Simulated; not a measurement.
# Sm3Pt3Mg3, PBE: a self-consistent calculation at fixed positions

Program: an electronic-structure code (development build), plane waves with its own PAW datasets. The cell is a slab in vacuum. It was generated, and needn't be a real material.

## Input

Lengths are in Å, energies in eV and positions fractional. Keys for the starting density, mixing and convergence are left out.

```yaml
crystal:
  lattice:
    - [7.380432, 0.0, 0.0]
    - [-0.000725, 4.089845, 0.0]
    - [0.0, 0.0, 17.17575]
  atoms:
    - { symbol: Sm, position: [0.730219, 0.007253, 0.107981] }
    - { symbol: Sm, position: [0.229275, 0.020746, 0.173171] }
    - { symbol: Sm, position: [0.851255, 0.00747, 0.323091] }
    - { symbol: Pt, position: [0.421023, 0.018956, 0.322025] }
    - { symbol: Mg, position: [0.55969, 0.502602, 0.235916] }
    - { symbol: Mg, position: [0.061796, 0.496659, 0.042451] }
    - { symbol: Mg, position: [0.185398, 0.524817, 0.328166] }
    - { symbol: Pt, position: [0.444599, 0.49016, 0.08362] }
    - { symbol: Pt, position: [0.930392, 0.489264, 0.200107] }
kpoints:
  mp_grid: { grid: [3, 5, 1], shift: [0.0, 0.0, 0.0] }
magnetization:
  spin_polarized: false
scf:
  occupations: { method: fermi_dirac }
  lower_state_search: "off"
hamiltonian:
  pseudopotentials: { kind: paw }
  xc: pbe
basis:
  ecutwfc: 420
```

## Result

- Free energy: -68064.2823 eV per cell, -7562.6980 eV per atom (its zero depends on the PAW datasets)
- Energy extrapolated to zero smearing: -68063.0131 eV per cell
- Valence electrons: 132
- k-points at the start of the run: 8
- Spin: not polarised

Electrons near each atom are the smooth valence density's integral over a sphere (radii in Å: Sm 1.40, Pt 1.40, Mg 1.40). The spheres may overlap, only waves up to 11 Å⁻¹ are summed, and the values aren't ionic charges.

| Atom | Electrons |
|---|---|
| Sm 1 | 13.73 |
| Sm 2 | 13.74 |
| Sm 3 | 13.71 |
| Pt 4 | 16.94 |
| Mg 5 | 9.13 |
| Mg 6 | 8.85 |
| Mg 7 | 9.03 |
| Pt 8 | 16.92 |
| Pt 9 | 17.02 |

Long-wave Fourier components of the smooth valence density, as the integral over the cell of the density times exp(-iG·r), in electrons:

| h k l | d, Å | Re | Im |
|---|---|---|---|
| 0 0 1 | 17.176 | 31.3 | -100 |
| 0 0 2 | 8.588 | -36.3 | -24.6 |
| 1 0 0 | 7.380 | -3.22 | -3.95 |
| 1 0 1 | 6.781 | -2.64 | 2.84 |
| 1 0 -1 | 6.781 | 0.94 | -0.63 |
| 0 0 3 | 5.725 | 9.04 | -7.41 |
| 1 0 2 | 5.597 | 1.33 | -1.33 |
| 1 0 -2 | 5.597 | -7.67 | -1.43 |
| 1 0 3 | 4.524 | -7.73 | 2.08 |
| 1 0 -3 | 4.524 | -4.57 | -15.2 |
| 0 0 4 | 4.294 | -15.0 | -29.4 |
| 0 1 0 | 4.090 | -4.62 | -4.68 |
| 0 1 1 | 3.979 | -21.1 | -3.48 |
| 0 1 -1 | 3.979 | -13.9 | -0.26 |

This state isn't known to be the ground state. Spin polarisation was switched off, and a magnetic state may lie much lower.
